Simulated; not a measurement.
# Cl16Sn7, PBE: a self-consistent calculation at fixed positions

Program: an electronic-structure code (development build), plane waves with its own PAW datasets. The cell is a crystal's, with a point defect. It was generated, and needn't be a real material.

## Input

Lengths are in Å, energies in eV and positions fractional. Keys for the starting density, mixing and convergence are left out.

```yaml
crystal:
  lattice:
    - [7.646873, 0.019306, -0.028376]
    - [0.006679, 9.00456, 4.182379]
    - [-0.032261, -0.07801, 8.526888]
  atoms:
    - { symbol: Cl, position: [0.979639, 0.83779, 0.167237] }
    - { symbol: Cl, position: [0.071236, 0.859178, 0.723897] }
    - { symbol: Cl, position: [0.971898, 0.151814, 0.326547] }
    - { symbol: Cl, position: [0.00435, 0.124759, 0.809967] }
    - { symbol: Cl, position: [0.503855, 0.638945, 0.314883] }
    - { symbol: Cl, position: [0.511247, 0.700682, 0.79621] }
    - { symbol: Cl, position: [0.452059, 0.31709, 0.22129] }
    - { symbol: Cl, position: [0.480471, 0.362677, 0.6852] }
    - { symbol: Cl, position: [0.651614, 0.081696, 0.073862] }
    - { symbol: Cl, position: [0.635868, 0.040011, 0.592571] }
    - { symbol: Cl, position: [0.32683, 0.875308, 0.397144] }
    - { symbol: Cl, position: [0.297178, 0.929857, 0.898404] }
    - { symbol: Cl, position: [0.153077, 0.454779, 0.390254] }
    - { symbol: Cl, position: [0.170668, 0.4202, 0.949222] }
    - { symbol: Cl, position: [0.872463, 0.581895, 0.066619] }
    - { symbol: Cl, position: [0.844202, 0.575703, 0.603294] }
    - { symbol: Sn, position: [0.189456, 0.065776, 0.089212] }
    - { symbol: Sn, position: [0.194784, 0.129839, 0.544907] }
    - { symbol: Sn, position: [0.756122, 0.926281, 0.419878] }
    - { symbol: Sn, position: [0.684981, 0.4499, 0.389114] }
    - { symbol: Sn, position: [0.715943, 0.4016, 0.93455] }
    - { symbol: Sn, position: [0.261557, 0.589549, 0.061892] }
    - { symbol: Sn, position: [0.256264, 0.577385, 0.599165] }
kpoints:
  mp_grid: { grid: [3, 2, 3], shift: [0.0, 0.5, 0.0] }
magnetization:
  spin_polarized: false
scf:
  occupations: { method: cold, width: 0.0203 }
  lower_state_search: "off"
hamiltonian:
  pseudopotentials: { kind: paw }
  xc: pbe
basis:
  ecutwfc: 420
```

## Result

- Free energy: -59457.3834 eV per cell, -2585.1036 eV per atom (its zero depends on the PAW datasets)
- Energy extrapolated to zero smearing: -59457.3835 eV per cell
- Valence electrons: 210
- k-points at the start of the run: 9
- Spin: not polarised

Electrons near each atom are the smooth valence density's integral over a sphere (radii in Å: Cl 1.28, Sn 1.40). The spheres may overlap, only waves up to 11 Å⁻¹ are summed, and the values aren't ionic charges.

| Atom | Electrons |
|---|---|
| Cl 1 | 6.16 |
| Cl 2 | 6.13 |
| Cl 3 | 6.27 |
| Cl 4 | 6.21 |
| Cl 5 | 6.37 |
| Cl 6 | 6.14 |
| Cl 7 | 6.18 |
| Cl 8 | 6.23 |
| Cl 9 | 6.14 |
| Cl 10 | 6.22 |
| Cl 11 | 6.19 |
| Cl 12 | 6.16 |
| Cl 13 | 6.24 |
| Cl 14 | 6.29 |
| Cl 15 | 6.18 |
| Cl 16 | 6.18 |
| Sn 17 | 11.98 |
| Sn 18 | 12.04 |
| Sn 19 | 11.99 |
| Sn 20 | 12.20 |
| Sn 21 | 11.88 |
| Sn 22 | 12.06 |
| Sn 23 | 11.98 |

Long-wave Fourier components of the smooth valence density, as its integral over the cell times exp(-iG·r), in electrons:

| h k l | d, Å | Re | Im |
|---|---|---|---|
| 0 1 0 | 9.042 | -10.8 | -2.47 |
| 0 0 1 | 7.766 | -7.33 | -8.93 |
| 0 1 1 | 7.659 | -7.59 | -5.82 |
| 1 0 0 | 7.647 | 1.84 | -17.6 |
| 1 1 0 | 5.853 | 22.4 | -6.41 |
| 1 -1 0 | 5.825 | 12.8 | -3.99 |
| 1 0 -1 | 5.473 | -1.68 | -8.40 |
| 1 0 1 | 5.425 | 13.2 | -8.12 |
| 1 -1 -1 | 5.424 | -13.0 | -7.87 |
| 1 1 1 | 5.399 | 12.9 | -2.93 |
| 0 1 -1 | 4.965 | -4.56 | -0.23 |
| 0 2 1 | 4.881 | -1.10 | -6.60 |
| 0 2 0 | 4.521 | 44.0 | -10.5 |
| 0 1 2 | 4.263 | -0.68 | -9.86 |

This state isn't known to be the ground state.
